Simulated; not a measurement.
# Au2Ir2, PBEsol +U with spin-orbit coupling: a self-consistent calculation at fixed positions

Program: an electronic-structure code (development build), plane waves with its own PAW datasets. The cell is a known structure type with other elements put in, at an estimated volume. It was generated, and needn't be a real material.

## Input

Lengths are in Å, energies in eV and positions fractional. Keys for the starting density, mixing and convergence are left out.

```yaml
crystal:
  lattice:
    - [3.544817, 0.0, 0.0]
    - [-1.772409, 3.069902, 0.0]
    - [0.0, 0.0, 4.94126]
  atoms:
    - { symbol: Au, position: [0.3333, 0.6667, 0.25] }
    - { symbol: Au, position: [0.6666, 0.3333, 0.75] }
    - { symbol: Ir, position: [0.0, 0.0, 0.0] }
    - { symbol: Ir, position: [0.0, 0.0, 0.5] }
kpoints:
  mp_grid: { grid: [6, 6, 4], shift: [0.0, 0.0, 0.5] }
magnetization:
  noncollinear: true
  spin_orbit: true
scf:
  occupations: { method: methfessel_paxton, width: 0.0162 }
hamiltonian:
  pseudopotentials: { kind: paw_fr }
  xc: pbesol
  hubbard:
    projectors: all-electron-ortho-atomic
    sites: [{ species: Ir, l: d, u_eff: 6.99 }]
basis:
  ecutwfc: 420
```

## Result

- Free energy: -49730.2487 eV per cell, -12432.5622 eV per atom (its zero depends on the PAW datasets)
- Energy extrapolated to zero smearing: -49730.2486 eV per cell
- Valence electrons: 72
- k-points at the start of the run: 26
- Spin: spinor wavefunctions, with every site's spin moment under 0.01 μB

Electrons near each atom are the smooth valence density's integral over a sphere (radii in Å: Au 1.40, Ir 1.40). The spheres may overlap, only waves up to 11 Å⁻¹ are summed, and the values aren't ionic charges.

| Atom | Electrons |
|---|---|
| Au 1 | 18.87 |
| Au 2 | 18.87 |
| Ir 3 | 17.28 |
| Ir 4 | 17.28 |

Eigenvalues of the Hubbard occupation matrices (spin and orbital together):

- Ir 3 5d: 0.75 0.75 0.76 0.76 0.82 0.82 0.94 0.94 0.95 0.95
- Ir 4 5d: 0.75 0.75 0.76 0.76 0.82 0.82 0.94 0.94 0.95 0.95

Long-wave Fourier components of the smooth valence density, as its integral over the cell times exp(-iG·r), in electrons:

| h k l | d, Å | Re | Im |
|---|---|---|---|
| 0 1 0 | 3.070 | 8.70 | 0.00 |
| 1 0 0 | 3.070 | 8.69 | 0.00 |
| 1 -1 0 | 3.070 | 8.69 | 0.00 |
| 0 1 1 | 2.608 | 17.5 | 0.00 |
| 0 1 -1 | 2.608 | -17.5 | 0.00 |
| 1 0 1 | 2.608 | -17.5 | -0.01 |
| 1 0 -1 | 2.608 | 17.5 | 0.01 |
| 1 -1 1 | 2.608 | 17.5 | 0.01 |
| 1 -1 -1 | 2.608 | -17.5 | -0.01 |
| 0 0 2 | 2.471 | -2.86 | 0.00 |
| 0 1 2 | 1.925 | 17.2 | 0.00 |
| 0 1 -2 | 1.925 | 17.2 | 0.00 |
| 1 0 2 | 1.925 | 17.2 | 0.00 |
| 1 0 -2 | 1.925 | 17.2 | 0.00 |

This state isn't known to be the ground state.
